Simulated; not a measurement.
# CoBa2O4, PBE: a self-consistent calculation at fixed positions

Program: an electronic-structure code (development build), plane waves with its own PAW datasets. The cell is a known structure type with other elements put in, at an estimated volume. It was generated, and needn't be a real material. It carries a charge of -2 e.

## Input

Lengths are in Å, energies in eV and positions fractional. Keys for the starting density, mixing and convergence are left out.

```yaml
crystal:
  lattice:
    - [0.0, 4.02495722, 0.0]
    - [4.02495722, 0.0, 0.0]
    - [2.0124781, 2.0124781, -6.46624397]
  atoms:
    - { symbol: Co, position: [0.0, 0.0, 0.0] }
    - { symbol: Ba, position: [0.355, 0.355, 0.29] }
    - { symbol: Ba, position: [0.645, 0.645, 0.71] }
    - { symbol: O, position: [0.0, 0.5, 0.0] }
    - { symbol: O, position: [0.5, 0.0, 0.0] }
    - { symbol: O, position: [0.155, 0.155, 0.69] }
    - { symbol: O, position: [0.845, 0.845, 0.31] }
kpoints:
  mp_grid: { grid: [5, 5, 3], shift: [0.0, 0.0, 0.5] }
magnetization:
  spin_polarized: false
scf:
  occupations: { method: fermi_dirac, width: 0.0398 }
  lower_state_search: "off"
hamiltonian:
  pseudopotentials: { kind: paw }
  xc: pbe
total_charge: -2
basis:
  ecutwfc: 420
```

## Result

- Free energy: -19276.4300 eV per cell, -2753.7757 eV per atom (its zero depends on the PAW datasets)
- Energy extrapolated to zero smearing: -19276.4239 eV per cell
- Valence electrons: 63
- k-points at the start of the run: 24
- Spin: not polarised

Electrons near each atom are the smooth valence density's integral over a sphere (radii in Å: Co 1.39, Ba 1.40, O 0.95). The spheres may overlap, only waves up to 11 Å⁻¹ are summed, and the values aren't ionic charges.

| Atom | Electrons |
|---|---|
| Co 1 | 17.35 |
| Ba 2 | 7.60 |
| Ba 3 | 7.60 |
| O 4 | 5.71 |
| O 5 | 5.71 |
| O 6 | 5.67 |
| O 7 | 5.67 |

Long-wave Fourier components of the smooth valence density, as the integral over the cell of the density times exp(-iG·r), in electrons:

| h k l | d, Å | Re | Im |
|---|---|---|---|
| 0 0 1 | 6.466 | 19.3 | 0.00 |
| 0 1 0 | 3.843 | 13.5 | 0.00 |
| 0 1 1 | 3.843 | 13.5 | 0.00 |
| 1 0 0 | 3.843 | 13.5 | 0.00 |
| 1 0 1 | 3.843 | 13.5 | 0.00 |
| 0 0 2 | 3.233 | 8.64 | 0.00 |
| 0 1 2 | 2.942 | 9.74 | 0.00 |
| 0 1 -1 | 2.942 | 9.74 | 0.00 |
| 1 0 2 | 2.942 | 9.74 | 0.00 |
| 1 0 -1 | 2.942 | 9.74 | 0.00 |
| 1 1 1 | 2.846 | 18.5 | 0.00 |
| 1 -1 0 | 2.846 | 18.5 | 0.00 |
| 1 1 0 | 2.605 | -0.94 | 0.00 |
| 1 1 2 | 2.605 | -0.94 | 0.00 |

This state isn't known to be the ground state. Spin polarisation was switched off, and a magnetic state may lie much lower.
